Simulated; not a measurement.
# Cu2Bi4O7N, a composed functional: a self-consistent calculation at fixed positions

Program: an electronic-structure code (development build), plane waves with its own PAW datasets. The cell is a crystal's, with a point defect. It was generated, and needn't be a real material.

## Input

Lengths are in Å, energies in eV and positions fractional. Keys for the starting density, mixing and convergence are left out.

```yaml
crystal:
  lattice:
    - [-0.032277, 0.084259, 6.061745]
    - [4.217518, -4.268927, 2.945831]
    - [4.239777, 4.25891, -2.992939]
  atoms:
    - { symbol: Cu, position: [0.191337, 0.018026, 0.998385] }
    - { symbol: Cu, position: [0.658202, 0.003124, 0.015583] }
    - { symbol: Bi, position: [0.34015, 0.831369, 0.494477] }
    - { symbol: Bi, position: [0.185494, 0.49459, 0.871875] }
    - { symbol: Bi, position: [0.68392, 0.146862, 0.507986] }
    - { symbol: Bi, position: [0.844223, 0.511877, 0.173369] }
    - { symbol: O, position: [0.854856, 0.895103, 0.30784] }
    - { symbol: O, position: [0.747933, 0.70657, 0.883222] }
    - { symbol: "N", position: [0.418424, 0.11261, 0.680021] }
    - { symbol: O, position: [0.537074, 0.312361, 0.092818] }
    - { symbol: O, position: [0.264342, 0.084176, 0.289649] }
    - { symbol: O, position: [0.395118, 0.681372, 0.112569] }
    - { symbol: O, position: [0.061592, 0.901875, 0.685426] }
    - { symbol: O, position: [0.94109, 0.300065, 0.884444] }
kpoints:
  mp_grid: { grid: [4, 3, 3], shift: [0.0, 0.0, 0.0] }
magnetization:
  spin_polarized: false
scf:
  occupations: { method: methfessel_paxton, width: 0.1966 }
  lower_state_search: "off"
hamiltonian:
  pseudopotentials: { kind: paw }
  xc: { exchange: r2scan, correlation: pbe }
basis:
  ecutwfc: 500
```

## Result

- Free energy: -67253.6345 eV per cell, -4803.8310 eV per atom (its zero depends on the PAW datasets)
- Energy extrapolated to zero smearing: -67253.6293 eV per cell
- Valence electrons: 145
- k-points at the start of the run: 19
- Spin: not polarised

Electrons near each atom are the smooth valence density's integral over a sphere (radii in Å: Cu 1.40, Bi 1.40, O 0.95, N 1.02). The spheres may overlap, only waves up to 11 Å⁻¹ are summed, and the values aren't ionic charges.

| Atom | Electrons |
|---|---|
| Cu 1 | 19.16 |
| Cu 2 | 19.08 |
| Bi 3 | 12.73 |
| Bi 4 | 12.85 |
| Bi 5 | 12.74 |
| Bi 6 | 12.54 |
| O 7 | 5.72 |
| O 8 | 5.63 |
| N 9 | 4.70 |
| O 10 | 5.75 |
| O 11 | 5.70 |
| O 12 | 5.67 |
| O 13 | 5.68 |
| O 14 | 5.66 |

Long-wave Fourier components of the smooth valence density, as its integral over the cell times exp(-iG·r), in electrons:

| h k l | d, Å | Re | Im |
|---|---|---|---|
| 0 1 0 | 6.040 | 33.6 | -0.08 |
| 0 0 1 | 6.027 | 34.4 | -3.86 |
| 1 0 0 | 5.022 | -3.64 | -1.88 |
| 1 0 -1 | 4.951 | -4.51 | -5.90 |
| 1 1 0 | 4.901 | -4.66 | -2.68 |
| 1 1 -1 | 4.891 | -8.62 | -3.66 |
| 0 1 -1 | 4.305 | -4.31 | -3.17 |
| 0 1 1 | 4.229 | 0.11 | -4.30 |
| 1 -1 0 | 3.288 | -16.6 | -6.22 |
| 1 0 1 | 3.269 | 14.3 | 6.59 |
| 1 -1 -1 | 3.251 | 17.9 | 5.35 |
| 1 1 1 | 3.219 | -21.2 | -4.75 |
| 1 0 -2 | 3.211 | -24.2 | -14.8 |
| 1 1 -2 | 3.210 | 11.7 | 11.1 |

This state isn't known to be the ground state.
